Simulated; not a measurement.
# Cs2Al2F8, RPBE with spin-orbit coupling: a self-consistent calculation at fixed positions

Program: an electronic-structure code (development build), plane waves with its own PAW datasets. The cell is a known structure type with other elements put in, at an estimated volume. It was generated, and needn't be a real material.

## Input

Lengths are in Å, energies in eV and positions fractional. Keys for the starting density, mixing and convergence are left out.

```yaml
crystal:
  lattice:
    - [5.206441, 0.0, 0.0]
    - [0.0, 5.206441, 0.0]
    - [0.0, 0.0, 6.356603]
  atoms:
    - { symbol: Cs, position: [0.0, 0.5, 0.5] }
    - { symbol: Cs, position: [0.5, 0.0, 0.5] }
    - { symbol: Al, position: [0.0, 0.0, 0.0] }
    - { symbol: Al, position: [0.5, 0.5, 0.0] }
    - { symbol: F, position: [0.0, 0.0, 0.2859] }
    - { symbol: F, position: [0.5, 0.5, 0.7141] }
    - { symbol: F, position: [0.0, 0.0, 0.7141] }
    - { symbol: F, position: [0.5, 0.5, 0.2859] }
    - { symbol: F, position: [0.294, 0.794, 0.0] }
    - { symbol: F, position: [0.206, 0.294, 0.0] }
    - { symbol: F, position: [0.706, 0.206, 0.0] }
    - { symbol: F, position: [0.794, 0.706, 0.0] }
kpoints:
  mp_grid: { grid: [4, 4, 3], shift: [0.5, 0.5, 0.5] }
magnetization:
  noncollinear: true
  spin_orbit: true
scf:
  occupations: { method: fermi_dirac }
hamiltonian:
  pseudopotentials: { kind: paw_fr }
  xc: rpbe
basis:
  ecutwfc: 420
```

## Result

- Free energy: -18950.1490 eV per cell, -1579.1791 eV per atom (its zero depends on the PAW datasets)
- Energy extrapolated to zero smearing: -18950.1490 eV per cell
- Valence electrons: 80
- k-points at the start of the run: 6
- Spin: spinor wavefunctions, with every site's spin moment under 0.01 μB

Electrons near each atom are the smooth valence density's integral over a sphere (radii in Å: Cs 1.40, Al 1.40, F 0.96). The spheres may overlap, only waves up to 11 Å⁻¹ are summed, and the values aren't ionic charges.

| Atom | Electrons |
|---|---|
| Cs 1 | 6.76 |
| Cs 2 | 6.76 |
| Al 3 | 3.99 |
| Al 4 | 3.99 |
| F 5 | 6.78 |
| F 6 | 6.78 |
| F 7 | 6.78 |
| F 8 | 6.78 |
| F 9 | 6.81 |
| F 10 | 6.81 |
| F 11 | 6.81 |
| F 12 | 6.81 |

Long-wave Fourier components of the smooth valence density, as the integral over the cell of the density times exp(-iG·r), in electrons:

| h k l | d, Å | Re | Im |
|---|---|---|---|
| 0 0 1 | 6.357 | 10.8 | 0.00 |
| 1 1 0 | 3.682 | 15.4 | 0.00 |
| 1 -1 0 | 3.682 | 15.4 | 0.00 |
| 1 1 1 | 3.186 | 0.93 | 0.00 |
| 1 1 -1 | 3.186 | 0.93 | 0.00 |
| 1 -1 1 | 3.186 | 0.93 | 0.00 |
| 1 -1 -1 | 3.186 | 0.93 | 0.00 |
| 0 0 2 | 3.178 | 9.73 | 0.00 |
| 0 2 0 | 2.603 | 7.69 | 0.00 |
| 2 0 0 | 2.603 | 7.69 | 0.00 |
| 0 2 1 | 2.409 | -23.7 | 0.00 |
| 0 2 -1 | 2.409 | -23.7 | 0.00 |
| 2 0 1 | 2.409 | -23.7 | 0.00 |
| 2 0 -1 | 2.409 | -23.7 | 0.00 |

This state isn't known to be the ground state.
